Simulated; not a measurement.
# PrAg2Si2, r2SCAN: a self-consistent calculation at fixed positions

Program: an electronic-structure code (development build), plane waves with its own PAW datasets. The cell is strained, with displaced atoms. It was generated, and needn't be a real material.

## Input

Lengths are in Å, energies in eV and positions fractional. Keys for the starting density, mixing and convergence are left out.

```yaml
crystal:
  lattice:
    - [0.099583, 4.295415, 0.014223]
    - [4.23825, 0.099583, -0.020555]
    - [2.194835, 2.179566, -5.588412]
  atoms:
    - { symbol: Pr, position: [0.005527, 0.992027, 0.996735] }
    - { symbol: Ag, position: [0.742401, 0.250814, 0.501444] }
    - { symbol: Ag, position: [0.258976, 0.737264, 0.502618] }
    - { symbol: Si, position: [0.376882, 0.381891, 0.251824] }
    - { symbol: Si, position: [0.620423, 0.627794, 0.758483] }
kpoints:
  mp_grid: { grid: [5, 5, 3], shift: [0.0, 0.0, 0.0] }
magnetization:
  spin_polarized: false
scf:
  occupations: { method: fermi_dirac }
  lower_state_search: standard
hamiltonian:
  pseudopotentials: { kind: paw }
  xc: r2scan
basis:
  ecutwfc: 500
```

## Result

- Free energy: -23435.0147 eV per cell, -4687.0029 eV per atom (its zero depends on the PAW datasets)
- Energy extrapolated to zero smearing: -23434.8357 eV per cell
- Valence electrons: 59
- k-points at the start of the run: 38
- Spin: not polarised

Electrons near each atom are the smooth valence density's integral over a sphere (radii in Å: Pr 1.40, Ag 1.40, Si 1.40). The spheres may overlap, only waves up to 11 Å⁻¹ are summed, and the values aren't ionic charges.

| Atom | Electrons |
|---|---|
| Pr 1 | 10.31 |
| Ag 2 | 18.29 |
| Ag 3 | 18.29 |
| Si 4 | 3.34 |
| Si 5 | 3.33 |

Long-wave Fourier components of the smooth valence density, as its integral over the cell times exp(-iG·r), in electrons:

| h k l | d, Å | Re | Im |
|---|---|---|---|
| 0 0 1 | 5.585 | -23.5 | 0.63 |
| 1 0 0 | 4.016 | 3.30 | -0.29 |
| 1 0 1 | 3.997 | 6.57 | -0.08 |
| 0 1 1 | 3.973 | 6.02 | 0.76 |
| 0 1 0 | 3.947 | 3.56 | 0.43 |
| 1 1 1 | 3.087 | -17.8 | -0.45 |
| 1 -1 0 | 2.946 | -17.6 | 0.67 |
| 1 0 -1 | 2.822 | 7.42 | -0.23 |
| 0 1 2 | 2.810 | 5.34 | 0.34 |
| 1 0 2 | 2.803 | 4.75 | 0.01 |
| 0 0 2 | 2.792 | 27.1 | -0.28 |
| 0 1 -1 | 2.783 | 7.18 | 0.21 |
| 1 1 2 | 2.704 | 28.0 | 0.45 |
| 1 1 0 | 2.700 | 28.0 | 0.84 |

This state isn't known to be the ground state.
